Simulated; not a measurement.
# O2SeDy2, r2SCAN with spin-orbit coupling: a self-consistent calculation at fixed positions

Program: an electronic-structure code (development build), plane waves with its own PAW datasets. The cell is a known structure type with other elements put in, at an estimated volume. It was generated, and needn't be a real material.

## Input

Lengths are in Å, energies in eV and positions fractional. Keys for the starting density, mixing and convergence are left out.

```yaml
crystal:
  lattice:
    - [3.856797, 0.0, 0.0]
    - [-1.928398, 3.340088, 0.0]
    - [0.0, 0.0, 6.807502]
  atoms:
    - { symbol: O, position: [0.3333, 0.6667, 0.62] }
    - { symbol: O, position: [0.6667, 0.3333, 0.38] }
    - { symbol: Se, position: [0.0, 0.0, 0.0] }
    - { symbol: Dy, position: [0.3333, 0.6667, 0.29], spin: 5, spin_axis: [0.0, 0.0, 1.0] }
    - { symbol: Dy, position: [0.6667, 0.3333, 0.71], spin: 5, spin_axis: [0.0, 0.0, 1.0] }
kpoints:
  mp_grid: { grid: [5, 5, 3], shift: [0.0, 0.0, 0.5] }
magnetization:
  noncollinear: true
  spin_orbit: true
scf:
  occupations: { method: fermi_dirac }
hamiltonian:
  pseudopotentials: { kind: paw_fr }
  xc: r2scan
basis:
  ecutwfc: 500
```

## Result

- Free energy: -27819.0402 eV per cell, -5563.8080 eV per atom (its zero depends on the PAW datasets)
- Energy extrapolated to zero smearing: -27819.0363 eV per cell
- Valence electrons: 68
- k-points at the start of the run: 75 (the crystal's symmetry wasn't imposed)
- Spin: spinor wavefunctions
- Total spin moment of the cell: about (0.0, 0.0, 9.9) μB

Electrons near each atom are the smooth valence density's integral over a sphere (radii in Å: O 0.95, Se 1.40, Dy 1.40). The spheres may overlap, only waves up to 11 Å⁻¹ are summed, and the values aren't ionic charges. The spin moments are the program's own, under a smooth weight round each atom that overlaps its neighbours', so an atom can show some of a neighbour's spin and they needn't add up to the total.

| Atom | Electrons | Spin moment (x, y, z), μB |
|---|---|---|
| O 1 | 5.75 | 0.00, 0.00, 0.15 |
| O 2 | 5.75 | 0.00, 0.00, 0.15 |
| Se 3 | 15.26 | 0.00, 0.00, 0.01 |
| Dy 4 | 17.80 | 0.00, 0.00, 4.76 |
| Dy 5 | 17.80 | 0.00, 0.00, 4.76 |

Long-wave Fourier components of the smooth valence density, as its integral over the cell times exp(-iG·r), in electrons:

| h k l | d, Å | Re | Im |
|---|---|---|---|
| 0 0 1 | 6.808 | -2.40 | 0.00 |
| 0 0 2 | 3.404 | -11.3 | 0.00 |
| 0 1 0 | 3.340 | -6.66 | -0.01 |
| 1 0 0 | 3.340 | -6.66 | -0.01 |
| 1 -1 0 | 3.340 | -6.68 | 0.00 |
| 0 1 1 | 2.999 | 33.0 | 0.00 |
| 0 1 -1 | 2.999 | 1.91 | 0.01 |
| 1 0 1 | 2.999 | 1.91 | 0.01 |
| 1 0 -1 | 2.999 | 33.0 | 0.00 |
| 1 -1 1 | 2.999 | 33.0 | 0.00 |
| 1 -1 -1 | 2.999 | 1.94 | 0.00 |
| 0 1 2 | 2.384 | 15.9 | 0.00 |
| 0 1 -2 | 2.384 | 20.1 | 0.02 |
| 1 0 2 | 2.384 | 20.1 | 0.02 |

This state isn't known to be the ground state. An open f shell has many self-consistent states, and a run often ends in a higher one.
